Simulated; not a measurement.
# Sr2ZrO4, PBEsol: a self-consistent calculation at fixed positions

Program: an electronic-structure code (development build), plane waves with its own PAW datasets. The cell is disordered. It was generated, and needn't be a real material.

## Input

Lengths are in Å, energies in eV and positions fractional. Keys for the starting density, mixing and convergence are left out.

```yaml
crystal:
  lattice:
    - [6.100131, -0.176646, -0.87673]
    - [0.319316, 3.824027, -0.304166]
    - [-0.594937, 0.569064, 4.607285]
  atoms:
    - { symbol: Sr, position: [0.074418, 0.239295, 0.789475] }
    - { symbol: Sr, position: [0.91382, 0.757924, 0.231375] }
    - { symbol: Zr, position: [0.528513, 0.023834, 0.672674] }
    - { symbol: O, position: [0.511059, 0.715167, 0.098813] }
    - { symbol: O, position: [0.671729, 0.515445, 0.523137] }
    - { symbol: O, position: [0.187404, 0.219932, 0.329517] }
    - { symbol: O, position: [0.39691, 0.38444, 0.221611] }
kpoints:
  mp_grid: { grid: [3, 5, 4], shift: [0.5, 0.5, 0.5] }
magnetization:
  spin_polarized: false
scf:
  occupations: { method: fermi_dirac }
  lower_state_search: "off"
hamiltonian:
  pseudopotentials: { kind: paw }
  xc: pbesol
basis:
  ecutwfc: 420
```

## Result

- Free energy: -13352.3601 eV per cell, -1907.4800 eV per atom (its zero depends on the PAW datasets)
- Energy extrapolated to zero smearing: -13352.2985 eV per cell
- Valence electrons: 56
- k-points at the start of the run: 30
- Spin: not polarised

Electrons near each atom are the smooth valence density's integral over a sphere (radii in Å: Sr 1.40, Zr 1.40, O 0.95). The spheres may overlap, only waves up to 11 Å⁻¹ are summed, and the values aren't ionic charges.

| Atom | Electrons |
|---|---|
| Sr 1 | 8.30 |
| Sr 2 | 8.27 |
| Zr 3 | 9.89 |
| O 4 | 5.54 |
| O 5 | 5.57 |
| O 6 | 5.66 |
| O 7 | 5.53 |

Long-wave Fourier components of the smooth valence density, as its integral over the cell times exp(-iG·r), in electrons:

| h k l | d, Å | Re | Im |
|---|---|---|---|
| 1 0 0 | 5.920 | -6.24 | -0.91 |
| 0 0 1 | 4.501 | -3.95 | -4.81 |
| 1 0 -1 | 4.171 | 5.16 | -1.61 |
| 0 1 0 | 3.836 | -0.74 | -3.89 |
| 1 1 0 | 3.338 | -11.3 | -5.26 |
| 1 0 1 | 3.189 | -1.96 | -3.95 |
| 1 -1 0 | 3.113 | 11.8 | 1.48 |
| 0 1 1 | 2.998 | 5.75 | 12.0 |
| 2 0 0 | 2.960 | 9.99 | -4.94 |
| 2 0 -1 | 2.856 | -4.45 | 2.14 |
| 0 1 -1 | 2.848 | -4.95 | -2.79 |
| 1 1 -1 | 2.832 | -3.66 | 2.89 |
| 1 -1 -1 | 2.816 | 4.77 | 20.0 |
| 1 1 1 | 2.552 | 7.55 | -0.54 |

This state isn't known to be the ground state.
